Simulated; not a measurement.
# O6F2Be4B2, r2SCAN: a self-consistent calculation at fixed positions

Program: an electronic-structure code (development build), plane waves with its own PAW datasets. The cell is strained, with displaced atoms. It was generated, and needn't be a real material.

## Input

Lengths are in Å, energies in eV and positions fractional. Keys for the starting density, mixing and convergence are left out.

```yaml
crystal:
  lattice:
    - [3.791303, 2.225192, 0.09845]
    - [3.828807, -2.290139, 0.034799]
    - [2.388577, -0.14082, -8.318599]
  atoms:
    - { symbol: O, position: [0.072716, 0.946106, 0.245101] }
    - { symbol: O, position: [0.948305, 0.051762, 0.765684] }
    - { symbol: F, position: [0.505878, 0.996302, 0.00456] }
    - { symbol: F, position: [0.981904, 0.533259, 0.496037] }
    - { symbol: Be, position: [0.450241, 0.9121, 0.179998] }
    - { symbol: Be, position: [0.067514, 0.55413, 0.326462] }
    - { symbol: Be, position: [0.542315, 0.113454, 0.813105] }
    - { symbol: Be, position: [0.956514, 0.399078, 0.671857] }
    - { symbol: B, position: [0.77107, 0.241237, 0.256545] }
    - { symbol: B, position: [0.232915, 0.768689, 0.74552] }
    - { symbol: O, position: [0.567269, 0.734943, 0.735497] }
    - { symbol: O, position: [0.236117, 0.473092, 0.750262] }
    - { symbol: O, position: [0.448139, 0.250215, 0.238335] }
    - { symbol: O, position: [0.749828, 0.556487, 0.252045] }
kpoints:
  mp_grid: { grid: [5, 5, 2], shift: [0.5, 0.0, 0.5] }
magnetization:
  spin_polarized: false
scf:
  occupations: { method: cold, width: 0.0133 }
  lower_state_search: "off"
hamiltonian:
  pseudopotentials: { kind: paw }
  xc: r2scan
basis:
  ecutwfc: 500
```

## Result

- Free energy: -5736.0756 eV per cell, -409.7197 eV per atom (its zero depends on the PAW datasets)
- Energy extrapolated to zero smearing: -5736.0756 eV per cell
- Valence electrons: 64
- k-points at the start of the run: 25
- Spin: not polarised

Electrons near each atom are the smooth valence density's integral over a sphere (radii in Å: O 0.95, F 0.96, Be 1.31, B 1.15). The spheres may overlap, only waves up to 11 Å⁻¹ are summed, and the values aren't ionic charges.

| Atom | Electrons |
|---|---|
| O 1 | 6.04 |
| O 2 | 6.11 |
| F 3 | 6.87 |
| F 4 | 6.91 |
| Be 5 | 5.40 |
| Be 6 | 4.89 |
| Be 7 | 4.01 |
| Be 8 | 4.72 |
| B 9 | 5.25 |
| B 10 | 5.97 |
| O 11 | 5.94 |
| O 12 | 6.10 |
| O 13 | 5.93 |
| O 14 | 6.06 |

Long-wave Fourier components of the smooth valence density, as the integral over the cell of the density times exp(-iG·r), in electrons:

| h k l | d, Å | Re | Im |
|---|---|---|---|
| 0 0 1 | 8.357 | 0.30 | -0.43 |
| 0 0 2 | 4.178 | -24.7 | -0.96 |
| 0 1 0 | 3.862 | -0.40 | 2.15 |
| 1 0 0 | 3.833 | 0.58 | 0.61 |
| 1 1 1 | 3.745 | -0.17 | 1.33 |
| 0 1 1 | 3.742 | 7.91 | -2.69 |
| 1 1 0 | 3.680 | -7.12 | 0.03 |
| 1 0 1 | 3.640 | -7.69 | 0.12 |
| 1 0 -1 | 3.347 | -16.2 | -1.56 |
| 0 1 -1 | 3.310 | 18.3 | -1.30 |
| 1 1 2 | 3.204 | -17.8 | 2.28 |
| 0 1 2 | 3.095 | 1.26 | 0.37 |
| 1 1 -1 | 3.086 | 1.38 | -0.52 |
| 1 0 2 | 2.994 | -1.05 | 3.69 |

This state isn't known to be the ground state.
